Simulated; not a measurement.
# Ti2Cl2O2, PBE +U: a self-consistent calculation at fixed positions

Program: an electronic-structure code (development build), plane waves with its own PAW datasets. The cell is strained, with displaced atoms. It was generated, and needn't be a real material.

## Input

Lengths are in Å, energies in eV and positions fractional. Keys for the starting density, mixing and convergence are left out.

```yaml
crystal:
  lattice:
    - [3.898465, 0.029231, 0.046425]
    - [0.026069, 3.434344, -0.025714]
    - [0.098363, -0.061091, 8.485443]
  atoms:
    - { symbol: Ti, position: [0.999748, 0.469783, 0.114864] }
    - { symbol: Ti, position: [0.514782, 0.96562, 0.87851] }
    - { symbol: Cl, position: [0.978915, 0.003423, 0.296555] }
    - { symbol: Cl, position: [0.426839, 0.495431, 0.708951] }
    - { symbol: O, position: [0.964312, 0.986713, 0.946745] }
    - { symbol: O, position: [0.487613, 0.542867, 0.053872] }
kpoints:
  mp_grid: { grid: [5, 5, 2], shift: [0.0, 0.5, 0.0] }
magnetization:
  spin_polarized: true
scf:
  occupations: { method: fermi_dirac }
hamiltonian:
  pseudopotentials: { kind: paw }
  xc: pbe
  hubbard:
    projectors: all-electron-ortho-atomic
    sites: [{ species: Ti, l: d, u_eff: 5.92 }]
basis:
  ecutwfc: 420
```

## Result

- Free energy: -8294.0793 eV per cell, -1382.3466 eV per atom (its zero depends on the PAW datasets)
- Energy extrapolated to zero smearing: -8294.0793 eV per cell
- Valence electrons: 50
- k-points at the start of the run: 26
- Spin: collinear
- Total spin moment of the cell: about 2.0 μB

Electrons near each atom are the smooth valence density's integral over a sphere (radii in Å: Ti 1.40, Cl 1.28, O 0.95). The spheres may overlap, only waves up to 11 Å⁻¹ are summed, and the values aren't ionic charges. The spin moments are the program's own, from other spheres that don't overlap.

| Atom | Electrons | Spin moment, μB |
|---|---|---|
| Ti 1 | 11.13 | 0.71 |
| Ti 2 | 11.36 | 0.66 |
| Cl 3 | 6.38 | 0.00 |
| Cl 4 | 6.42 | 0.00 |
| O 5 | 5.79 | -0.03 |
| O 6 | 5.77 | -0.03 |

Long-wave Fourier components of the smooth valence density, as its integral over the cell times exp(-iG·r), in electrons:

| h k l | d, Å | Re | Im |
|---|---|---|---|
| 0 0 1 | 8.483 | 23.7 | 0.36 |
| 0 0 2 | 4.242 | 1.33 | 0.35 |
| 1 0 0 | 3.897 | 0.33 | 0.09 |
| 1 0 1 | 3.574 | 1.30 | -14.0 |
| 1 0 -1 | 3.510 | -1.46 | 16.9 |
| 0 1 0 | 3.434 | 0.14 | 1.73 |
| 0 1 -1 | 3.200 | 1.54 | -3.74 |
| 0 1 1 | 3.167 | -1.92 | 7.20 |
| 1 0 2 | 2.904 | -2.04 | -3.75 |
| 1 0 -2 | 2.837 | 2.72 | 6.66 |
| 0 0 3 | 2.828 | 0.94 | -0.77 |
| 0 1 -2 | 2.689 | 1.81 | -19.7 |
| 0 1 2 | 2.650 | -2.40 | 21.8 |
| 1 1 0 | 2.596 | 0.55 | 0.04 |

This state isn't known to be the ground state.
